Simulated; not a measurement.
# Ag2Sn2Lu2, a composed functional: a self-consistent calculation at fixed positions

Program: an electronic-structure code (development build), plane waves with its own PAW datasets. The cell is a crystal's, with a point defect. It was generated, and needn't be a real material.

## Input

Lengths are in Å, energies in eV and positions fractional. Keys for the starting density, mixing and convergence are left out.

```yaml
crystal:
  lattice:
    - [4.632606, 0.009896, -0.002526]
    - [-2.307733, 4.027766, 0.002949]
    - [-0.003941, 0.003037, 7.262744]
  atoms:
    - { symbol: Ag, position: [0.345303, 0.683918, 0.281469] }
    - { symbol: Sn, position: [0.648171, 0.312102, 0.776753] }
    - { symbol: Lu, position: [0.00922, 0.002104, 0.008935] }
    - { symbol: Lu, position: [0.017844, 0.999204, 0.503351] }
    - { symbol: Ag, position: [0.332972, 0.675209, 0.684529] }
    - { symbol: Sn, position: [0.665943, 0.319265, 0.1803] }
kpoints:
  mp_grid: { grid: [5, 5, 3], shift: [0.5, 0.0, 0.5] }
magnetization:
  spin_polarized: false
scf:
  occupations: { method: fermi_dirac }
  lower_state_search: "off"
hamiltonian:
  pseudopotentials: { kind: paw }
  xc: { exchange: { slater: 0.49, pbe: 0.51 }, correlation: pbe }
basis:
  ecutwfc: 420
```

## Result

- Free energy: -56002.0269 eV per cell, -9333.6712 eV per atom (its zero depends on the PAW datasets)
- Energy extrapolated to zero smearing: -56002.0000 eV per cell
- Valence electrons: 116
- k-points at the start of the run: 38
- Spin: not polarised

Electrons near each atom are the smooth valence density's integral over a sphere (radii in Å: Ag 1.40, Sn 1.40, Lu 1.40). The spheres may overlap, only waves up to 11 Å⁻¹ are summed, and the values aren't ionic charges.

| Atom | Electrons |
|---|---|
| Ag 1 | 18.18 |
| Sn 2 | 12.41 |
| Lu 3 | 22.88 |
| Lu 4 | 22.77 |
| Ag 5 | 18.21 |
| Sn 6 | 12.46 |

Long-wave Fourier components of the smooth valence density, as the integral over the cell of the density times exp(-iG·r), in electrons:

| h k l | d, Å | Re | Im |
|---|---|---|---|
| 0 0 1 | 7.263 | -3.11 | -0.93 |
| 0 1 0 | 4.033 | 18.6 | 8.43 |
| 1 0 0 | 4.024 | 12.4 | -11.9 |
| 1 -1 0 | 4.010 | 12.3 | 5.13 |
| 0 0 2 | 3.631 | -0.07 | -12.1 |
| 0 1 1 | 3.527 | 3.35 | -13.7 |
| 0 1 -1 | 3.524 | -0.55 | -12.0 |
| 1 0 -1 | 3.521 | 1.82 | 13.3 |
| 1 0 1 | 3.519 | 1.21 | 12.3 |
| 1 -1 -1 | 3.512 | -0.27 | -9.88 |
| 1 -1 1 | 3.508 | 3.45 | -10.5 |
| 0 1 2 | 2.700 | 44.9 | -5.12 |
| 0 1 -2 | 2.697 | 43.8 | -7.14 |
| 1 0 -2 | 2.697 | 49.1 | 2.57 |

This state isn't known to be the ground state.
